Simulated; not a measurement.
# Ru3B2Ce, PBE: a self-consistent calculation at fixed positions

Program: an electronic-structure code (development build), plane waves with its own PAW datasets. The cell is strained, with displaced atoms. It was generated, and needn't be a real material.

## Input

Lengths are in Å, energies in eV and positions fractional. Keys for the starting density, mixing and convergence are left out.

```yaml
crystal:
  lattice:
    - [5.44472842, 0.01196151, 0.01414144]
    - [-2.71200524, 4.81653754, -0.00594382]
    - [0.00765281, 0.00070418, 2.99556755]
  atoms:
    - { symbol: Ru, position: [0.52006331, 0.00940118, 0.49860125] }
    - { symbol: Ru, position: [0.47436476, 0.49094221, 0.49583201] }
    - { symbol: Ru, position: [0.000292, 0.50033603, 0.48794123] }
    - { symbol: B, position: [0.32503852, 0.67507896, 0.94852835] }
    - { symbol: B, position: [0.63850684, 0.32495432, 0.00177447] }
    - { symbol: Ce, position: [0.00212857, 0.98289153, 0.99583335] }
kpoints:
  mp_grid: { grid: [4, 4, 6], shift: [0.5, 0.5, 0.5] }
magnetization:
  spin_polarized: false
scf:
  occupations: { method: gaussian, width: 0.0189 }
  lower_state_search: "off"
hamiltonian:
  pseudopotentials: { kind: paw }
  xc: pbe
basis:
  ecutwfc: 420
```

## Result

- Free energy: -24526.1249 eV per cell, -4087.6875 eV per atom (its zero depends on the PAW datasets)
- Energy extrapolated to zero smearing: -24526.1242 eV per cell
- Valence electrons: 66
- k-points at the start of the run: 48
- Spin: not polarised

Electrons near each atom are the smooth valence density's integral over a sphere (radii in Å: Ru 1.40, B 1.15, Ce 1.40). The spheres may overlap, only waves up to 11 Å⁻¹ are summed, and the values aren't ionic charges.

| Atom | Electrons |
|---|---|
| Ru 1 | 15.59 |
| Ru 2 | 15.60 |
| Ru 3 | 15.54 |
| B 4 | 3.27 |
| B 5 | 3.18 |
| Ce 6 | 9.52 |

Long-wave Fourier components of the smooth valence density, as its integral over the cell times exp(-iG·r), in electrons:

| h k l | d, Å | Re | Im |
|---|---|---|---|
| 0 1 0 | 4.822 | -7.03 | -0.61 |
| 1 0 0 | 4.750 | -7.12 | -0.87 |
| 1 -1 0 | 4.733 | -7.24 | 0.99 |
| 0 0 1 | 2.995 | -21.6 | -0.48 |
| 1 1 0 | 2.774 | -2.87 | 4.29 |
| 1 -2 0 | 2.763 | -2.90 | -0.95 |
| 2 -1 0 | 2.722 | -2.79 | -3.93 |
| 0 1 1 | 2.545 | 10.1 | 1.91 |
| 0 1 -1 | 2.544 | 10.8 | 0.54 |
| 1 0 1 | 2.539 | 10.4 | -0.24 |
| 1 -1 1 | 2.536 | 10.1 | -1.58 |
| 1 0 -1 | 2.528 | 9.72 | 0.58 |
| 1 -1 -1 | 2.526 | 10.5 | -2.26 |
| 0 2 0 | 2.411 | 24.3 | 0.47 |

This state isn't known to be the ground state.
